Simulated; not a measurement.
# CdMgC2S6Cl, a composed functional: a self-consistent calculation at fixed positions

Program: an electronic-structure code (development build), plane waves with its own PAW datasets. The cell is a crystal's, with a point defect. It was generated, and needn't be a real material.

## Input

Lengths are in Å, energies in eV and positions fractional. Keys for the starting density, mixing and convergence are left out.

```yaml
crystal:
  lattice:
    - [2.867148, 5.292206, 0.085808]
    - [-3.00365, 5.371016, -0.079096]
    - [0.22548, -3.550178, 6.533261]
  atoms:
    - { symbol: Cd, position: [0.057094, 0.997859, 0.014808] }
    - { symbol: Mg, position: [0.510786, 0.449032, 0.495417] }
    - { symbol: C, position: [0.206323, 0.293312, 0.703348] }
    - { symbol: C, position: [0.796582, 0.708403, 0.255979] }
    - { symbol: S, position: [0.747593, 0.713667, 0.796807] }
    - { symbol: S, position: [0.279282, 0.784464, 0.791041] }
    - { symbol: S, position: [0.74939, 0.380892, 0.868355] }
    - { symbol: S, position: [0.267291, 0.214597, 0.145951] }
    - { symbol: S, position: [0.708278, 0.21068, 0.182243] }
    - { symbol: S, position: [0.24529, 0.647774, 0.127065] }
    - { symbol: Cl, position: [0.991051, 0.549214, 0.521794] }
kpoints:
  mp_grid: { grid: [4, 4, 3], shift: [0.0, 0.5, 0.0] }
magnetization:
  spin_polarized: false
scf:
  occupations: { method: cold, width: 0.22 }
  lower_state_search: "off"
hamiltonian:
  pseudopotentials: { kind: paw }
  xc: { exchange: pbe, correlation: lyp }
basis:
  ecutwfc: 420
```

## Result

- Free energy: -17156.0316 eV per cell, -1559.6392 eV per atom (its zero depends on the PAW datasets)
- Energy extrapolated to zero smearing: -17156.0237 eV per cell
- Valence electrons: 81
- k-points at the start of the run: 24
- Spin: not polarised

Electrons near each atom are the smooth valence density's integral over a sphere (radii in Å: Cd 1.40, Mg 1.40, C 1.06, S 1.32, Cl 1.28). The spheres may overlap, only waves up to 11 Å⁻¹ are summed, and the values aren't ionic charges.

| Atom | Electrons |
|---|---|
| Cd 1 | 20.00 |
| Mg 2 | 8.94 |
| C 3 | 3.06 |
| C 4 | 2.99 |
| S 5 | 5.21 |
| S 6 | 5.60 |
| S 7 | 5.19 |
| S 8 | 5.65 |
| S 9 | 5.28 |
| S 10 | 5.26 |
| Cl 11 | 6.25 |

Long-wave Fourier components of the smooth valence density, as its integral over the cell times exp(-iG·r), in electrons:

| h k l | d, Å | Re | Im |
|---|---|---|---|
| 0 0 1 | 6.528 | 16.7 | -0.14 |
| 1 1 -1 | 5.140 | 9.04 | -6.81 |
| 1 0 0 | 4.978 | 12.1 | -5.28 |
| 0 1 0 | 4.963 | -1.65 | -0.24 |
| 1 1 0 | 4.686 | 18.0 | -3.75 |
| 0 1 -1 | 4.683 | 31.4 | 4.61 |
| 1 0 -1 | 4.422 | 17.6 | -6.41 |
| 1 0 1 | 3.616 | 16.2 | -6.29 |
| 1 1 -2 | 3.601 | 14.9 | -1.69 |
| 0 1 1 | 3.480 | 20.1 | -2.65 |
| 0 0 2 | 3.264 | 12.2 | -6.41 |
| 0 1 -2 | 3.202 | 8.45 | -0.11 |
| 1 1 1 | 3.160 | 17.3 | -9.52 |
| 1 2 -1 | 3.075 | 16.6 | 0.95 |

This state isn't known to be the ground state.
